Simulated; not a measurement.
# Mg4Zn8, r2SCAN: a self-consistent calculation at fixed positions

Program: an electronic-structure code (development build), plane waves with its own PAW datasets. The cell matches entry 5910078 of the Crystallography Open Database, at 1.008 times its volume per atom.

## Input

Lengths are in Å, energies in eV and positions fractional. Keys for the starting density, mixing and convergence are left out.

```yaml
crystal:
  lattice:
    - [2.582292, 4.472661, 0.0]
    - [-2.582292, 4.472661, 0.0]
    - [0.0, 0.0, 8.504015]
  atoms:
    - { symbol: Mg, position: [0.33333, 0.33334, 0.06681] }
    - { symbol: Mg, position: [0.66667, 0.66666, 0.56681] }
    - { symbol: Mg, position: [0.33333, 0.33334, 0.43319] }
    - { symbol: Mg, position: [0.66667, 0.66666, 0.93319] }
    - { symbol: Zn, position: [0.0, 0.0, 0.0] }
    - { symbol: Zn, position: [0.0, 0.0, 0.5] }
    - { symbol: Zn, position: [0.33977, 0.83011, 0.25] }
    - { symbol: Zn, position: [0.16988, 0.16989, 0.75] }
    - { symbol: Zn, position: [0.83012, 0.33976, 0.25] }
    - { symbol: Zn, position: [0.66023, 0.16989, 0.75] }
    - { symbol: Zn, position: [0.83012, 0.83011, 0.25] }
    - { symbol: Zn, position: [0.16988, 0.66024, 0.75] }
kpoints:
  mp_grid: { grid: [4, 4, 2], shift: [0.0, 0.0, 0.0] }
magnetization:
  spin_polarized: false
scf:
  occupations: { method: fermi_dirac }
  lower_state_search: "off"
hamiltonian:
  pseudopotentials: { kind: paw }
  xc: r2scan
basis:
  ecutwfc: 500
```

## Result

- Free energy: -34312.7593 eV per cell, -2859.3966 eV per atom (its zero depends on the PAW datasets)
- Energy extrapolated to zero smearing: -34312.7008 eV per cell
- Valence electrons: 136
- k-points at the start of the run: 8
- Spin: not polarised

Electrons near each atom are the smooth valence density's integral over a sphere (radii in Å: Mg 1.40, Zn 1.40). The spheres may overlap, only waves up to 11 Å⁻¹ are summed, and the values aren't ionic charges.

| Atom | Electrons |
|---|---|
| Mg 1 | 8.87 |
| Mg 2 | 8.87 |
| Mg 3 | 8.87 |
| Mg 4 | 8.87 |
| Zn 5 | 11.43 |
| Zn 6 | 11.43 |
| Zn 7 | 11.40 |
| Zn 8 | 11.40 |
| Zn 9 | 11.40 |
| Zn 10 | 11.40 |
| Zn 11 | 11.40 |
| Zn 12 | 11.40 |

Long-wave Fourier components of the smooth valence density, as its integral over the cell times exp(-iG·r), in electrons:

| h k l | d, Å | Re | Im |
|---|---|---|---|
| 0 1 0 | 4.473 | 12.3 | 0.00 |
| 1 0 0 | 4.473 | 12.3 | 0.00 |
| 1 1 0 | 4.473 | 12.3 | 0.00 |
| 0 0 2 | 4.252 | -17.8 | 0.00 |
| 0 1 1 | 3.958 | 6.32 | 0.00 |
| 0 1 -1 | 3.958 | -6.32 | 0.00 |
| 1 0 1 | 3.958 | 6.32 | 0.00 |
| 1 0 -1 | 3.958 | -6.32 | 0.00 |
| 1 1 1 | 3.958 | -6.32 | 0.00 |
| 1 1 -1 | 3.958 | 6.32 | 0.00 |
| 0 1 2 | 3.082 | 0.31 | 0.00 |
| 0 1 -2 | 3.082 | 0.31 | 0.00 |
| 1 0 2 | 3.082 | 0.31 | 0.00 |
| 1 0 -2 | 3.082 | 0.31 | 0.00 |

This state isn't known to be the ground state.
